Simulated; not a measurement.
# Pd3Cm, PBE: a self-consistent calculation at fixed positions

Program: an electronic-structure code (development build), plane waves with its own PAW datasets. The cell is strained, with displaced atoms. It was generated, and needn't be a real material.

## Input

Lengths are in Å, energies in eV and positions fractional. Keys for the starting density, mixing and convergence are left out.

```yaml
crystal:
  lattice:
    - [4.19652, -0.025767, -0.010737]
    - [-0.025767, 4.228082, 0.012434]
    - [-0.010737, 0.012434, 4.195991]
  atoms:
    - { symbol: Pd, position: [0.975831, 0.487386, 0.489212] }
    - { symbol: Pd, position: [0.568257, 0.953563, 0.527162] }
    - { symbol: Pd, position: [0.53662, 0.504986, 0.987912] }
    - { symbol: Cm, position: [0.016196, 0.00135, 0.012093] }
kpoints:
  mp_grid: { grid: [4, 4, 4], shift: [0.0, 0.5, 0.0] }
magnetization:
  spin_polarized: true
scf:
  occupations: { method: fermi_dirac }
hamiltonian:
  pseudopotentials: { kind: paw }
  xc: pbe
basis:
  ecutwfc: 420
```

## Result

- Free energy: -37115.5748 eV per cell, -9278.8937 eV per atom (its zero depends on the PAW datasets)
- Energy extrapolated to zero smearing: -37115.5555 eV per cell
- Valence electrons: 72
- k-points at the start of the run: 32
- Spin: collinear
- Total spin moment of the cell: about 7.0 μB

Electrons near each atom are the smooth valence density's integral over a sphere (radii in Å: Pd 1.40, Cm 1.40). The spheres may overlap, only waves up to 11 Å⁻¹ are summed, and the values aren't ionic charges. The spin moments are the program's own, from other spheres that don't overlap.

| Atom | Electrons | Spin moment, μB |
|---|---|---|
| Pd 1 | 17.32 | 0.03 |
| Pd 2 | 17.34 | 0.04 |
| Pd 3 | 17.29 | 0.03 |
| Cm 4 | 15.50 | 6.59 |

Long-wave Fourier components of the smooth valence density, as its integral over the cell times exp(-iG·r), in electrons:

| h k l | d, Å | Re | Im |
|---|---|---|---|
| 0 1 0 | 4.228 | -2.27 | 3.32 |
| 1 0 0 | 4.196 | -0.27 | 10.1 |
| 0 0 1 | 4.196 | -1.56 | 1.58 |
| 1 -1 0 | 2.997 | 0.58 | 3.68 |
| 0 1 1 | 2.987 | -2.15 | -0.99 |
| 1 0 -1 | 2.975 | -1.89 | -0.67 |
| 0 1 -1 | 2.970 | -0.83 | -3.15 |
| 1 1 0 | 2.960 | -2.12 | -5.05 |
| 1 0 1 | 2.960 | -3.84 | -8.92 |
| 1 -1 -1 | 2.448 | 34.5 | -7.73 |
| 1 -1 1 | 2.430 | 32.2 | -8.51 |
| 1 1 1 | 2.420 | 34.7 | -3.23 |
| 1 1 -1 | 2.418 | 35.1 | -1.56 |
| 0 2 0 | 2.114 | 28.6 | 5.09 |

This state isn't known to be the ground state. An open f shell has many self-consistent states, and a run often ends in a higher one.
